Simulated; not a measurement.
# Bi4F11, PBE: a self-consistent calculation at fixed positions

Program: an electronic-structure code (development build), plane waves with its own PAW datasets. The cell is a crystal's, with a point defect. It was generated, and needn't be a real material.

## Input

Lengths are in Å, energies in eV and positions fractional. Keys for the starting density, mixing and convergence are left out.

```yaml
crystal:
  lattice:
    - [5.861555, -0.055, 0.020199]
    - [-0.055, 5.472404, -0.109653]
    - [0.020199, -0.109653, 5.764313]
  atoms:
    - { symbol: Bi, position: [0.709529, 0.727569, 0.751706] }
    - { symbol: Bi, position: [0.739008, 0.251554, 0.247406] }
    - { symbol: Bi, position: [0.281942, 0.312153, 0.751438] }
    - { symbol: Bi, position: [0.25523, 0.701085, 0.281456] }
    - { symbol: F, position: [0.997691, 0.016558, 0.008538] }
    - { symbol: F, position: [0.474492, 0.521652, 0.530305] }
    - { symbol: F, position: [0.992897, 0.522596, 0.485417] }
    - { symbol: F, position: [0.545972, 0.980957, 0.511224] }
    - { symbol: F, position: [0.558376, 0.508392, 0.00658] }
    - { symbol: F, position: [0.485496, 0.009179, 0.993001] }
    - { symbol: F, position: [0.000859, 0.06473, 0.51089] }
    - { symbol: F, position: [0.26228, 0.348168, 0.270803] }
    - { symbol: F, position: [0.239892, 0.752424, 0.785021] }
    - { symbol: F, position: [0.753947, 0.75343, 0.247336] }
    - { symbol: F, position: [0.759891, 0.242891, 0.711273] }
kpoints:
  mp_grid: { grid: [3, 4, 3], shift: [0.5, 0.0, 0.0] }
magnetization:
  spin_polarized: false
scf:
  occupations: { method: fermi_dirac }
  lower_state_search: "off"
hamiltonian:
  pseudopotentials: { kind: paw }
  xc: pbe
basis:
  ecutwfc: 420
```

## Result

- Free energy: -58473.4375 eV per cell, -3898.2292 eV per atom (its zero depends on the PAW datasets)
- Energy extrapolated to zero smearing: -58473.3740 eV per cell
- Valence electrons: 137
- k-points at the start of the run: 19
- Spin: not polarised

Electrons near each atom are the smooth valence density's integral over a sphere (radii in Å: Bi 1.40, F 0.96). The spheres may overlap, only waves up to 11 Å⁻¹ are summed, and the values aren't ionic charges.

| Atom | Electrons |
|---|---|
| Bi 1 | 12.57 |
| Bi 2 | 12.43 |
| Bi 3 | 12.56 |
| Bi 4 | 12.80 |
| F 5 | 6.66 |
| F 6 | 6.87 |
| F 7 | 6.75 |
| F 8 | 6.73 |
| F 9 | 6.80 |
| F 10 | 6.70 |
| F 11 | 6.68 |
| F 12 | 6.82 |
| F 13 | 6.68 |
| F 14 | 6.69 |
| F 15 | 6.69 |

Long-wave Fourier components of the smooth valence density, as its integral over the cell times exp(-iG·r), in electrons:

| h k l | d, Å | Re | Im |
|---|---|---|---|
| 1 0 0 | 5.861 | -11.7 | 2.82 |
| 0 0 1 | 5.761 | -9.15 | 1.19 |
| 0 1 0 | 5.469 | -6.67 | 0.73 |
| 1 0 1 | 4.122 | -5.45 | -3.63 |
| 1 0 -1 | 4.095 | -6.70 | 5.35 |
| 0 1 -1 | 4.046 | 7.24 | -1.05 |
| 1 -1 0 | 4.037 | 5.17 | 12.2 |
| 1 1 0 | 3.961 | 8.62 | 5.37 |
| 0 1 1 | 3.891 | 7.26 | 2.96 |
| 1 -1 1 | 3.359 | 8.49 | 4.29 |
| 1 1 -1 | 3.301 | -0.56 | 6.22 |
| 1 -1 -1 | 3.256 | 5.26 | -19.9 |
| 1 1 1 | 3.228 | 9.23 | -12.1 |
| 2 0 0 | 2.930 | -15.3 | -3.51 |

This state isn't known to be the ground state.
